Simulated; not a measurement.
# Te2Ru2O2, PBEsol with spin-orbit coupling: a self-consistent calculation at fixed positions

Program: an electronic-structure code (development build), plane waves with its own PAW datasets. The cell is a known structure type with other elements put in, at an estimated volume. It was generated, and needn't be a real material.

## Input

Lengths are in Å, energies in eV and positions fractional. Keys for the starting density, mixing and convergence are left out.

```yaml
crystal:
  lattice:
    - [3.820393, 0.0, 0.0]
    - [0.0, 3.820393, 0.0]
    - [0.0, 0.0, 7.142764]
  atoms:
    - { symbol: Te, position: [0.0, 0.5, 0.635], spin: 0.6, spin_axis: [1.0, 0.0, 0.0] }
    - { symbol: Te, position: [0.5, 0.0, 0.365], spin: 0.6, spin_axis: [1.0, 0.0, 0.0] }
    - { symbol: Ru, position: [0.0, 0.5, 0.17], spin: 0.74, spin_axis: [1.0, 0.0, 0.0] }
    - { symbol: Ru, position: [0.5, 0.0, 0.83], spin: 4.0, spin_axis: [1.0, 0.0, 0.0] }
    - { symbol: O, position: [0.0, 0.0, 0.0], spin: 0.6, spin_axis: [1.0, 0.0, 0.0] }
    - { symbol: O, position: [0.5, 0.5, 0.0], spin: 0.6, spin_axis: [1.0, 0.0, 0.0] }
kpoints:
  mp_grid: { grid: [5, 5, 3], shift: [0.0, 0.0, 0.5] }
magnetization:
  noncollinear: true
  spin_orbit: true
scf:
  occupations: { method: cold, width: 0.0226 }
hamiltonian:
  pseudopotentials: { kind: paw_fr }
  xc: pbesol
basis:
  ecutwfc: 420
```

## Result

- Free energy: -26559.7710 eV per cell, -4426.6285 eV per atom (its zero depends on the PAW datasets)
- Valence electrons: 76
- Spin: spinor wavefunctions
- Total spin moment of the cell: about (0.6, 0.0, 0.0) μB

Electrons near each atom are the smooth valence density's integral over a sphere (radii in Å: Te 1.40, Ru 1.40, O 0.95). The spheres may overlap, only waves up to 11 Å⁻¹ are summed, and the values aren't ionic charges. The spin moments are the program's own, under a smooth weight round each atom that overlaps its neighbours', so an atom can show some of a neighbour's spin and they needn't add up to the total.

| Atom | Electrons | Spin moment (x, y, z), μB |
|---|---|---|
| Te 1 | 13.95 | 0.00, 0.00, 0.00 |
| Te 2 | 13.95 | 0.00, 0.00, 0.00 |
| Ru 3 | 14.72 | 0.21, 0.00, 0.00 |
| Ru 4 | 14.72 | 0.21, 0.00, 0.00 |
| O 5 | 5.45 | 0.03, 0.00, 0.00 |
| O 6 | 5.45 | 0.03, 0.00, 0.00 |

Long-wave Fourier components of the smooth valence density, as its integral over the cell times exp(-iG·r), in electrons:

| h k l | d, Å | Re | Im |
|---|---|---|---|
| 0 0 1 | 7.143 | 6.43 | 0.00 |
| 0 0 2 | 3.571 | -4.88 | 0.00 |
| 0 1 1 | 3.369 | 0.00 | 3.11 |
| 0 1 -1 | 3.369 | 0.00 | -3.11 |
| 1 0 1 | 3.369 | 0.00 | -3.11 |
| 1 0 -1 | 3.369 | 0.00 | 3.11 |
| 1 1 0 | 2.701 | -26.1 | 0.00 |
| 1 -1 0 | 2.701 | -26.1 | 0.00 |
| 0 1 2 | 2.609 | 0.00 | 30.2 |
| 0 1 -2 | 2.609 | 0.00 | -30.2 |
| 1 0 2 | 2.609 | 0.00 | -30.2 |
| 1 0 -2 | 2.609 | 0.00 | 30.2 |
| 1 1 1 | 2.527 | 10.4 | 0.00 |
| 1 1 -1 | 2.527 | 10.4 | 0.00 |

This state isn't known to be the ground state.
